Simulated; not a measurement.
# Sr6Au2S4, a composed functional: a self-consistent calculation at fixed positions

Program: an electronic-structure code (development build), plane waves with its own PAW datasets. The cell is a known structure type with other elements put in, at an estimated volume. It was generated, and needn't be a real material.

## Input

Lengths are in Å, energies in eV and positions fractional. Keys for the starting density, mixing and convergence are left out.

```yaml
crystal:
  lattice:
    - [0.0, 0.0, 7.308943]
    - [6.712713, 0.0, 0.0]
    - [3.356356, 6.566797, -3.654472]
  atoms:
    - { symbol: Sr, position: [0.48, 0.77, 0.46] }
    - { symbol: Sr, position: [0.02, 0.23, 0.54] }
    - { symbol: Sr, position: [0.52, 0.23, 0.54] }
    - { symbol: Sr, position: [0.98, 0.77, 0.46] }
    - { symbol: Sr, position: [0.25, 0.5, 0.0] }
    - { symbol: Sr, position: [0.75, 0.5, 0.0] }
    - { symbol: Au, position: [0.0, 0.0, 0.0] }
    - { symbol: Au, position: [0.5, 0.0, 0.0] }
    - { symbol: S, position: [0.14053, 0.15197, 0.28106] }
    - { symbol: S, position: [0.85947, 0.84803, 0.71894] }
    - { symbol: S, position: [0.35947, 0.43303, 0.71894] }
    - { symbol: S, position: [0.64053, 0.56697, 0.28106] }
kpoints:
  mp_grid: { grid: [3, 3, 3], shift: [0.0, 0.0, 0.0] }
magnetization:
  spin_polarized: false
scf:
  occupations: { method: fermi_dirac }
  lower_state_search: "off"
hamiltonian:
  pseudopotentials: { kind: paw }
  xc: { exchange: r2scan, correlation: pbe }
basis:
  ecutwfc: 500
```

## Result

- Free energy: -51289.5462 eV per cell, -4274.1289 eV per atom (its zero depends on the PAW datasets)
- Energy extrapolated to zero smearing: -51289.4613 eV per cell
- Valence electrons: 122
- k-points at the start of the run: 8
- Spin: not polarised

Electrons near each atom are the smooth valence density's integral over a sphere (radii in Å: Sr 1.40, Au 1.40, S 1.32). The spheres may overlap, only waves up to 11 Å⁻¹ are summed, and the values aren't ionic charges.

| Atom | Electrons |
|---|---|
| Sr 1 | 8.12 |
| Sr 2 | 8.12 |
| Sr 3 | 8.12 |
| Sr 4 | 8.12 |
| Sr 5 | 8.05 |
| Sr 6 | 8.05 |
| Au 7 | 17.77 |
| Au 8 | 17.77 |
| S 9 | 5.50 |
| S 10 | 5.50 |
| S 11 | 5.50 |
| S 12 | 5.50 |

Long-wave Fourier components of the smooth valence density, as its integral over the cell times exp(-iG·r), in electrons:

| h k l | d, Å | Re | Im |
|---|---|---|---|
| 0 0 1 | 6.567 | 15.1 | 0.00 |
| 0 1 0 | 5.977 | 18.7 | 0.00 |
| 0 1 1 | 5.977 | 18.7 | 0.00 |
| 1 -1 0 | 3.950 | 14.4 | 0.00 |
| 1 1 -1 | 3.950 | 14.4 | 0.00 |
| 1 1 1 | 3.950 | -14.4 | 0.00 |
| 1 -1 -2 | 3.950 | -14.4 | 0.00 |
| 0 1 -1 | 3.667 | 11.2 | 0.00 |
| 0 1 2 | 3.667 | 11.2 | 0.00 |
| 2 0 -1 | 3.655 | 8.14 | 0.00 |
| 0 2 1 | 3.356 | 46.0 | 0.00 |
| 0 0 2 | 3.283 | 41.8 | 0.00 |
| 2 0 0 | 3.193 | 31.5 | 0.00 |
| 2 0 -2 | 3.193 | 31.5 | 0.00 |

This state isn't known to be the ground state.
